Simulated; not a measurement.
# AgFeP2O7, a composed functional: a self-consistent calculation at fixed positions

Program: an electronic-structure code (development build), plane waves with its own PAW datasets. The cell is a slab in vacuum. It was generated, and needn't be a real material.

## Input

Lengths are in Å, energies in eV and positions fractional. Keys for the starting density, mixing and convergence are left out.

```yaml
crystal:
  lattice:
    - [5.31706, 0.0, 0.0]
    - [1.133637, -5.196922, 0.0]
    - [0.0, 0.0, 20.59405059]
  atoms:
    - { symbol: Ag, position: [0.585899, 0.899205, 0.41478363] }
    - { symbol: Fe, position: [0.934768, 0.260342, 0.41274056] }
    - { symbol: P, position: [0.55679, 0.282239, 0.53612624] }
    - { symbol: P, position: [0.077304, 0.714112, 0.51541175] }
    - { symbol: O, position: [0.653374, 0.170245, 0.48095384] }
    - { symbol: O, position: [0.430245, 0.07626, 0.57750243] }
    - { symbol: O, position: [0.737817, 0.344733, 0.58725944] }
    - { symbol: O, position: [0.304696, 0.428768, 0.52162603] }
    - { symbol: O, position: [0.986944, 0.848645, 0.57379616] }
    - { symbol: O, position: [0.941858, 0.597096, 0.47319224] }
    - { symbol: O, position: [0.228275, 0.916178, 0.46555383] }
kpoints:
  mp_grid: { grid: [4, 4, 1], shift: [0.0, 0.0, 0.0] }
magnetization:
  spin_polarized: true
scf:
  occupations: { method: fermi_dirac }
hamiltonian:
  pseudopotentials: { kind: paw }
  xc: { exchange: { b88: 0.68, rpw86: 0.32 }, correlation: lyp }
efield:
  axis: 3
  dipole_correction: true
basis:
  ecutwfc: 420
```

## Result

- Free energy: -17618.9851 eV per cell, -1601.7259 eV per atom (its zero depends on the PAW datasets)
- Energy extrapolated to zero smearing: -17618.8852 eV per cell
- Valence electrons: 87
- k-points at the start of the run: 10
- Spin: collinear
- Total spin moment of the cell: about 5.5 μB

Electrons near each atom are the smooth valence density's integral over a sphere (radii in Å: Ag 1.40, Fe 1.40, P 1.39, O 0.95). The spheres may overlap, only waves up to 11 Å⁻¹ are summed, and the values aren't ionic charges. The spin moments are the program's own, from other spheres that don't overlap.

| Atom | Electrons | Spin moment, μB |
|---|---|---|
| Ag 1 | 18.00 | 0.04 |
| Fe 2 | 14.81 | 3.17 |
| P 3 | 11.27 | -0.01 |
| P 4 | 9.57 | 0.00 |
| O 5 | 6.18 | 0.06 |
| O 6 | 5.49 | 0.78 |
| O 7 | 5.72 | 0.31 |
| O 8 | 6.12 | 0.05 |
| O 9 | 5.87 | 0.04 |
| O 10 | 6.10 | 0.04 |
| O 11 | 5.62 | 0.13 |

Long-wave Fourier components of the smooth valence density, as the integral over the cell of the density times exp(-iG·r), in electrons:

| h k l | d, Å | Re | Im |
|---|---|---|---|
| 0 0 1 | 20.594 | -78.5 | -9.70 |
| 0 0 2 | 10.297 | 55.8 | 16.1 |
| 0 0 3 | 6.865 | -26.3 | -17.4 |
| 0 1 0 | 5.197 | 13.9 | -7.95 |
| 1 0 0 | 5.195 | -0.30 | 13.0 |
| 0 0 4 | 5.149 | -1.34 | 13.9 |
| 0 1 1 | 5.039 | -11.1 | 1.17 |
| 0 1 -1 | 5.039 | -12.2 | 12.4 |
| 1 0 1 | 5.037 | 5.50 | -11.2 |
| 1 0 -1 | 5.037 | -5.28 | -9.71 |
| 0 1 2 | 4.639 | 4.53 | 5.78 |
| 0 1 -2 | 4.639 | 6.68 | -13.1 |
| 1 0 2 | 4.638 | -8.83 | 5.24 |
| 1 0 -2 | 4.638 | 9.55 | 2.28 |

This state isn't known to be the ground state.
